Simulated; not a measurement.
# Ti2Ga2Se2, HSE06: a self-consistent calculation at fixed positions

Program: an electronic-structure code (development build), plane waves with its own PAW datasets. The cell is a known structure type with other elements put in, at an estimated volume. It was generated, and needn't be a real material.

## Input

Lengths are in Å, energies in eV and positions fractional. Keys for the starting density, mixing and convergence are left out.

```yaml
crystal:
  lattice:
    - [0.0, 0.0, 4.801342]
    - [3.447883, 0.0, 0.0]
    - [1.723942, 6.139862, -2.400671]
  atoms:
    - { symbol: Ti, position: [0.6188, 0.8812, 0.2376], spin: 1.0 }
    - { symbol: Ti, position: [0.3812, 0.1188, 0.7624], spin: -1.0 }
    - { symbol: Ga, position: [0.221, 0.5, 0.0] }
    - { symbol: Ga, position: [0.779, 0.5, 0.0] }
    - { symbol: Se, position: [0.211, 0.789, 0.422] }
    - { symbol: Se, position: [0.789, 0.211, 0.578] }
kpoints:
  mp_grid: { grid: [4, 5, 3], shift: [0, 0, 0] }
magnetization:
  spin_polarized: true
scf:
  occupations: { method: fermi_dirac, width: 0.0735 }
hamiltonian:
  pseudopotentials: { kind: paw }
  xc: hse06
basis:
  ecutwfc: 420
```

## Result

- Free energy: -23507.6956 eV per cell, -3917.9493 eV per atom (its zero depends on the PAW datasets)
- Energy extrapolated to zero smearing: -23507.6821 eV per cell
- Valence electrons: 82
- k-points at the start of the run: 31
- Spin: collinear
- Total spin moment of the cell: about 0.0 μB

Electrons near each atom are the smooth valence density's integral over a sphere (radii in Å: Ti 1.40, Ga 1.40, Se 1.40). The spheres may overlap, only waves up to 11 Å⁻¹ are summed, and the values aren't ionic charges. The spin moments are the program's own, from other spheres that don't overlap.

| Atom | Electrons | Spin moment, μB |
|---|---|---|
| Ti 1 | 11.01 | 0.00 |
| Ti 2 | 11.01 | 0.00 |
| Ga 3 | 12.45 | 0.03 |
| Ga 4 | 12.45 | -0.03 |
| Se 5 | 15.13 | 0.00 |
| Se 6 | 15.13 | 0.00 |

Long-wave Fourier components of the smooth valence density, as its integral over the cell times exp(-iG·r), in electrons:

| h k l | d, Å | Re | Im |
|---|---|---|---|
| 0 0 1 | 6.140 | -0.35 | 0.00 |
| 1 0 0 | 4.472 | -3.33 | 0.00 |
| 1 0 -1 | 4.472 | -3.33 | 0.00 |
| 0 1 0 | 3.320 | -1.97 | 0.00 |
| 0 1 1 | 3.320 | -1.98 | 0.00 |
| 1 0 1 | 3.115 | -2.46 | 0.00 |
| 1 0 -2 | 3.115 | -2.46 | 0.00 |
| 0 0 2 | 3.070 | 16.4 | 0.00 |
| 1 1 0 | 2.801 | 3.91 | 0.00 |
| 1 -1 -1 | 2.801 | 3.91 | 0.00 |
| 0 1 -1 | 2.637 | -38.1 | 0.00 |
| 0 1 2 | 2.637 | -38.1 | 0.00 |
| 1 1 1 | 2.548 | -21.1 | 0.00 |
| 1 1 -1 | 2.548 | -21.1 | 0.00 |

This state isn't known to be the ground state.
